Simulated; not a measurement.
# Ce3Au3In3, PBE: a self-consistent calculation at fixed positions

Program: an electronic-structure code (development build), plane waves with its own PAW datasets. The cell matches entry 1510084 of the Crystallography Open Database, at 0.988 times its volume per atom.

## Input

Lengths are in Å, energies in eV and positions fractional. Keys for the starting density, mixing and convergence are left out.

```yaml
crystal:
  lattice:
    - [3.833254, 6.639387, 0.0]
    - [-3.833254, 6.639387, 0.0]
    - [0.0, 0.0, 4.238589]
  atoms:
    - { symbol: Ce, position: [0.585, 0.415, 0.5] }
    - { symbol: Ce, position: [0.415, 0.0, 0.5] }
    - { symbol: Ce, position: [0.0, 0.585, 0.5] }
    - { symbol: Au, position: [0.0, 0.0, 0.5] }
    - { symbol: Au, position: [0.3333, 0.3334, 0.0] }
    - { symbol: Au, position: [0.6667, 0.6666, 0.0] }
    - { symbol: In, position: [0.245, 0.755, 0.0] }
    - { symbol: In, position: [0.755, 1.0, 0.0] }
    - { symbol: In, position: [0.0, 0.245, 0.0] }
kpoints:
  mp_grid: { grid: [3, 3, 4], shift: [0.0, 0.0, 0.0] }
magnetization:
  spin_polarized: false
scf:
  occupations: { method: fermi_dirac }
  lower_state_search: "off"
hamiltonian:
  pseudopotentials: { kind: paw }
  xc: pbe
basis:
  ecutwfc: 420
```

## Result

- Free energy: -75974.1490 eV per cell, -8441.5721 eV per atom (its zero depends on the PAW datasets)
- Energy extrapolated to zero smearing: -75973.7605 eV per cell
- Valence electrons: 132
- k-points at the start of the run: 12
- Spin: not polarised

Electrons near each atom are the smooth valence density's integral over a sphere (radii in Å: Ce 1.40, Au 1.40, In 1.40). The spheres may overlap, only waves up to 11 Å⁻¹ are summed, and the values aren't ionic charges.

| Atom | Electrons |
|---|---|
| Ce 1 | 9.31 |
| Ce 2 | 9.31 |
| Ce 3 | 9.31 |
| Au 4 | 17.98 |
| Au 5 | 17.93 |
| Au 6 | 17.93 |
| In 7 | 11.56 |
| In 8 | 11.56 |
| In 9 | 11.56 |

Long-wave Fourier components of the smooth valence density, as its integral over the cell times exp(-iG·r), in electrons:

| h k l | d, Å | Re | Im |
|---|---|---|---|
| 0 1 0 | 6.639 | 5.17 | 0.00 |
| 1 0 0 | 6.639 | 5.20 | 0.00 |
| 1 1 0 | 6.639 | 5.20 | 0.00 |
| 0 0 1 | 4.239 | 22.3 | 0.00 |
| 1 -1 0 | 3.833 | 25.5 | 5.46 |
| 1 2 0 | 3.833 | 25.5 | 5.46 |
| 2 1 0 | 3.833 | 25.5 | -5.46 |
| 0 1 1 | 3.573 | -13.4 | 0.00 |
| 0 1 -1 | 3.573 | -13.4 | 0.00 |
| 1 0 1 | 3.573 | -13.3 | 0.00 |
| 1 0 -1 | 3.573 | -13.3 | 0.00 |
| 1 1 1 | 3.573 | -13.3 | 0.00 |
| 1 1 -1 | 3.573 | -13.3 | 0.00 |
| 0 2 0 | 3.320 | 2.21 | 0.00 |

This state isn't known to be the ground state.
